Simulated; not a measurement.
# PtAl2, r2SCAN: a self-consistent calculation at fixed positions

Program: an electronic-structure code (development build), plane waves with its own PAW datasets. The cell is strained, with displaced atoms. It was generated, and needn't be a real material.

## Input

Lengths are in Å, energies in eV and positions fractional. Keys for the starting density, mixing and convergence are left out.

```yaml
crystal:
  lattice:
    - [-0.095275, 2.903849, 2.884412]
    - [2.888838, -0.025686, 2.814823]
    - [2.933014, 2.878436, -0.069862]
  atoms:
    - { symbol: Pt, position: [0.965126, 0.982848, 0.052878] }
    - { symbol: Al, position: [0.298082, 0.26693, 0.265918] }
    - { symbol: Al, position: [0.840273, 0.705186, 0.754215] }
kpoints:
  mp_grid: { grid: [5, 5, 5], shift: [0.0, 0.5, 0.5] }
magnetization:
  spin_polarized: false
scf:
  occupations: { method: fermi_dirac, width: 0.065 }
  lower_state_search: "off"
hamiltonian:
  pseudopotentials: { kind: paw }
  xc: r2scan
basis:
  ecutwfc: 500
```

## Result

- Free energy: -13619.8040 eV per cell, -4539.9347 eV per atom (its zero depends on the PAW datasets)
- Energy extrapolated to zero smearing: -13619.7986 eV per cell
- Valence electrons: 24
- k-points at the start of the run: 63
- Spin: not polarised

Electrons near each atom are the smooth valence density's integral over a sphere (radii in Å: Pt 1.40, Al 1.40). The spheres may overlap, only waves up to 11 Å⁻¹ are summed, and the values aren't ionic charges.

| Atom | Electrons |
|---|---|
| Pt 1 | 17.54 |
| Al 2 | 2.50 |
| Al 3 | 2.57 |

Long-wave Fourier components of the smooth valence density, as its integral over the cell times exp(-iG·r), in electrons:

| h k l | d, Å | Re | Im |
|---|---|---|---|
| 1 0 0 | 3.438 | 12.1 | 2.65 |
| 0 0 1 | 3.399 | 11.4 | -3.98 |
| 0 1 0 | 3.331 | 11.5 | 1.26 |
| 1 1 1 | 3.293 | 11.9 | -0.06 |
| 0 1 1 | 2.956 | 9.57 | -2.43 |
| 1 0 1 | 2.904 | 9.78 | -0.76 |
| 1 1 0 | 2.882 | 9.17 | 3.71 |
| 1 0 -1 | 2.115 | 5.71 | 3.64 |
| 1 -1 0 | 2.090 | 6.52 | 0.82 |
| 1 1 2 | 2.054 | 6.00 | -2.10 |
| 0 1 -1 | 2.046 | 5.64 | 2.73 |
| 2 1 1 | 2.045 | 6.22 | 1.50 |
| 1 2 1 | 2.016 | 6.08 | 0.71 |
| 1 -1 -1 | 1.808 | 4.70 | 2.13 |

This state isn't known to be the ground state.
